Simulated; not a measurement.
# CsTa3O10Ca2, a composed functional: a self-consistent calculation at fixed positions

Program: an electronic-structure code (development build), plane waves with its own PAW datasets. The cell matches entry 1522043 of the Crystallography Open Database, at 1.000 times its volume per atom.

## Input

Lengths are in Å, energies in eV and positions fractional. Keys for the starting density, mixing and convergence are left out.

```yaml
crystal:
  lattice:
    - [3.8659, 0.0, 0.0]
    - [0.0, 3.8659, 0.0]
    - [0.0, 0.0, 15.2538]
  atoms:
    - { symbol: Cs, position: [0.5, 0.5, 0.5] }
    - { symbol: Ta, position: [0.0, 0.0, 0.0] }
    - { symbol: Ta, position: [0.0, 0.0, 0.2788] }
    - { symbol: Ta, position: [0.0, 0.0, 0.7212] }
    - { symbol: O, position: [0.0, 0.5, 0.255] }
    - { symbol: O, position: [0.5, 0.0, 0.255] }
    - { symbol: O, position: [0.0, 0.5, 0.745] }
    - { symbol: O, position: [0.5, 0.0, 0.745] }
    - { symbol: O, position: [0.0, 0.0, 0.125] }
    - { symbol: O, position: [0.0, 0.0, 0.875] }
    - { symbol: O, position: [0.0, 0.0, 0.391] }
    - { symbol: O, position: [0.0, 0.0, 0.609] }
    - { symbol: Ca, position: [0.5, 0.5, 0.146] }
    - { symbol: Ca, position: [0.5, 0.5, 0.854] }
    - { symbol: O, position: [0.0, 0.5, 0.0] }
    - { symbol: O, position: [0.5, 0.0, 0.0] }
kpoints:
  mp_grid: { grid: [5, 5, 2], shift: [0.0, 0.0, 0.5] }
magnetization:
  spin_polarized: false
scf:
  occupations: { method: fermi_dirac }
  lower_state_search: "off"
hamiltonian:
  pseudopotentials: { kind: paw }
  xc:
    exchange: { pbe: { weight: 1.0, kappa: 0.803, mu: 0.1104 } }
    correlation: { pbe: { weight: 1.0, beta: 0.0534 } }
basis:
  ecutwfc: 420
```

## Result

- Free energy: -44101.1333 eV per cell, -2756.3208 eV per atom (its zero depends on the PAW datasets)
- Energy extrapolated to zero smearing: -44101.1333 eV per cell
- Valence electrons: 128
- k-points at the start of the run: 6
- Spin: not polarised

Electrons near each atom are the smooth valence density's integral over a sphere (radii in Å: Cs 1.40, Ta 1.40, O 0.95, Ca 1.40). The spheres may overlap, only waves up to 11 Å⁻¹ are summed, and the values aren't ionic charges.

| Atom | Electrons |
|---|---|
| Cs 1 | 6.68 |
| Ta 2 | 12.54 |
| Ta 3 | 12.51 |
| Ta 4 | 12.51 |
| O 5 | 5.80 |
| O 6 | 5.80 |
| O 7 | 5.80 |
| O 8 | 5.80 |
| O 9 | 5.74 |
| O 10 | 5.74 |
| O 11 | 5.80 |
| O 12 | 5.80 |
| Ca 13 | 8.38 |
| Ca 14 | 8.38 |
| O 15 | 5.83 |
| O 16 | 5.83 |

Long-wave Fourier components of the smooth valence density, as its integral over the cell times exp(-iG·r), in electrons:

| h k l | d, Å | Re | Im |
|---|---|---|---|
| 0 0 1 | 15.254 | 21.6 | 0.00 |
| 0 0 2 | 7.627 | -16.3 | 0.00 |
| 0 0 3 | 5.085 | 9.98 | 0.00 |
| 0 1 0 | 3.866 | 27.3 | 0.00 |
| 1 0 0 | 3.866 | 27.3 | 0.00 |
| 0 0 4 | 3.813 | 23.8 | 0.00 |
| 0 1 1 | 3.747 | 0.76 | 0.00 |
| 0 1 -1 | 3.747 | 0.76 | 0.00 |
| 1 0 1 | 3.747 | 0.76 | 0.00 |
| 1 0 -1 | 3.747 | 0.76 | 0.00 |
| 0 1 2 | 3.448 | -5.03 | 0.00 |
| 0 1 -2 | 3.448 | -5.03 | 0.00 |
| 1 0 2 | 3.448 | -5.03 | 0.00 |
| 1 0 -2 | 3.448 | -5.03 | 0.00 |

This state isn't known to be the ground state.
